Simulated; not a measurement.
# Th2Cl8, r2SCAN: a self-consistent calculation at fixed positions

Program: an electronic-structure code (development build), plane waves with its own PAW datasets. The cell is a known structure type with other elements put in, at an estimated volume. It was generated, and needn't be a real material.

## Input

Lengths are in Å, energies in eV and positions fractional. Keys for the starting density, mixing and convergence are left out.

```yaml
crystal:
  lattice:
    - [-4.226486, 4.226486, 3.746902]
    - [4.226486, -4.226486, 3.746902]
    - [4.226486, 4.226486, -3.746902]
  atoms:
    - { symbol: Th, position: [0.0, 0.0, 0.0] }
    - { symbol: Th, position: [0.75, 0.25, 0.5] }
    - { symbol: Cl, position: [0.195, 0.917, 0.278] }
    - { symbol: Cl, position: [0.667, 0.889, 0.222] }
    - { symbol: Cl, position: [0.639, 0.917, 0.722] }
    - { symbol: Cl, position: [0.667, 0.445, 0.778] }
    - { symbol: Cl, position: [0.555, 0.333, 0.222] }
    - { symbol: Cl, position: [0.083, 0.805, 0.722] }
    - { symbol: Cl, position: [0.111, 0.333, 0.778] }
    - { symbol: Cl, position: [0.083, 0.361, 0.278] }
kpoints:
  mp_grid: { grid: [3, 3, 3], shift: [0.5, 0.5, 0.5] }
magnetization:
  spin_polarized: false
scf:
  occupations: { method: fermi_dirac }
  lower_state_search: "off"
hamiltonian:
  pseudopotentials: { kind: paw }
  xc: r2scan
basis:
  ecutwfc: 500
```

## Result

- Free energy: -35178.7522 eV per cell, -3517.8752 eV per atom (its zero depends on the PAW datasets)
- Energy extrapolated to zero smearing: -35178.7522 eV per cell
- Valence electrons: 80
- k-points at the start of the run: 6
- Spin: not polarised

Electrons near each atom are the smooth valence density's integral over a sphere (radii in Å: Th 1.40, Cl 1.28). The spheres may overlap, only waves up to 11 Å⁻¹ are summed, and the values aren't ionic charges.

| Atom | Electrons |
|---|---|
| Th 1 | 8.83 |
| Th 2 | 8.83 |
| Cl 3 | 6.37 |
| Cl 4 | 6.37 |
| Cl 5 | 6.37 |
| Cl 6 | 6.37 |
| Cl 7 | 6.37 |
| Cl 8 | 6.37 |
| Cl 9 | 6.37 |
| Cl 10 | 6.37 |

Long-wave Fourier components of the smooth valence density, as its integral over the cell times exp(-iG·r), in electrons:

| h k l | d, Å | Re | Im |
|---|---|---|---|
| 0 1 0 | 5.607 | 9.71 | -9.71 |
| 0 1 -1 | 5.607 | 9.71 | 9.71 |
| 1 0 0 | 5.607 | 9.71 | 9.71 |
| 1 0 -1 | 5.607 | 9.71 | -9.71 |
| 1 -1 1 | 4.226 | 13.7 | 0.00 |
| 1 -1 -1 | 4.226 | 13.7 | 0.00 |
| 0 1 1 | 3.375 | -0.02 | -0.02 |
| 0 1 -2 | 3.375 | -0.02 | 0.02 |
| 1 0 1 | 3.375 | -0.02 | 0.02 |
| 1 0 -2 | 3.375 | -0.02 | -0.02 |
| 1 -2 0 | 3.375 | -0.02 | 0.02 |
| 1 -2 1 | 3.375 | -0.02 | -0.02 |
| 2 -1 0 | 3.375 | -0.02 | 0.02 |
| 2 -1 -1 | 3.375 | -0.02 | -0.02 |

This state isn't known to be the ground state.
